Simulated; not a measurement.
# O6RhNa2H6, PBE: a self-consistent calculation at fixed positions

Program: an electronic-structure code (development build), plane waves with its own PAW datasets. The cell is a known structure type with other elements put in, then strained and with its atoms displaced. It was generated, and needn't be a real material.

## Input

Lengths are in Å, energies in eV and positions fractional. Keys for the starting density, mixing and convergence are left out.

```yaml
crystal:
  lattice:
    - [2.887746, 4.984809, 0.000307]
    - [-2.95761, 5.025145, 0.018985]
    - [-0.015231, 0.009083, 4.730034]
  atoms:
    - { symbol: O, position: [0.287762, 0.730402, 0.261412] }
    - { symbol: O, position: [0.996327, 0.304035, 0.263455] }
    - { symbol: O, position: [0.69414, 0.991604, 0.24922] }
    - { symbol: O, position: [0.709178, 0.285358, 0.763626] }
    - { symbol: O, position: [0.016147, 0.707335, 0.749589] }
    - { symbol: O, position: [0.27523, 0.025414, 0.75891] }
    - { symbol: Rh, position: [0.005422, 0.974519, 0.025571] }
    - { symbol: Na, position: [0.334434, 0.325931, 0.02414] }
    - { symbol: Na, position: [0.664889, 0.679974, 0.009378] }
    - { symbol: H, position: [0.33238, 0.809778, 0.386935] }
    - { symbol: H, position: [0.799473, 0.391212, 0.386518] }
    - { symbol: H, position: [0.812316, 0.848903, 0.419783] }
    - { symbol: H, position: [0.686099, 0.215703, 0.581139] }
    - { symbol: H, position: [0.157326, 0.634695, 0.594936] }
    - { symbol: H, position: [0.216894, 0.151919, 0.592337] }
kpoints:
  mp_grid: { grid: [4, 4, 4], shift: [0.0, 0.5, 0.0] }
magnetization:
  spin_polarized: false
scf:
  occupations: { method: fermi_dirac }
  lower_state_search: "off"
hamiltonian:
  pseudopotentials: { kind: paw }
  xc: pbe
basis:
  ecutwfc: 420
```

## Result

- Free energy: -12874.9669 eV per cell, -858.3311 eV per atom (its zero depends on the PAW datasets)
- Energy extrapolated to zero smearing: -12874.8657 eV per cell
- Valence electrons: 77
- k-points at the start of the run: 32
- Spin: not polarised

Electrons near each atom are the smooth valence density's integral over a sphere (radii in Å: O 0.95, Rh 1.40, Na 1.40, H 0.66). The spheres may overlap, only waves up to 11 Å⁻¹ are summed, and the values aren't ionic charges.

| Atom | Electrons |
|---|---|
| O 1 | 5.97 |
| O 2 | 5.62 |
| O 3 | 5.70 |
| O 4 | 5.76 |
| O 5 | 5.77 |
| O 6 | 5.75 |
| Rh 7 | 16.44 |
| Na 8 | 8.45 |
| Na 9 | 8.45 |
| H 10 | 1.36 |
| H 11 | 0.71 |
| H 12 | 0.76 |
| H 13 | 1.00 |
| H 14 | 0.93 |
| H 15 | 0.94 |

Long-wave Fourier components of the smooth valence density, as its integral over the cell times exp(-iG·r), in electrons:

| h k l | d, Å | Re | Im |
|---|---|---|---|
| 0 1 0 | 5.078 | 12.9 | 1.96 |
| 1 0 0 | 5.017 | 12.0 | -1.10 |
| 1 1 0 | 5.005 | 10.3 | 1.39 |
| 0 0 1 | 4.730 | 25.3 | -3.79 |
| 0 1 1 | 3.474 | 7.01 | 0.22 |
| 0 1 -1 | 3.448 | 3.52 | 2.91 |
| 1 0 -1 | 3.448 | 3.00 | 0.27 |
| 1 1 1 | 3.444 | 2.52 | 1.55 |
| 1 0 1 | 3.436 | 4.03 | -0.18 |
| 1 1 -1 | 3.431 | 4.19 | 1.71 |
| 1 -1 0 | 2.922 | 9.68 | -2.67 |
| 1 2 0 | 2.915 | 9.56 | 3.33 |
| 2 1 0 | 2.880 | 10.9 | 0.47 |
| 0 2 0 | 2.539 | -6.11 | 3.63 |

This state isn't known to be the ground state.
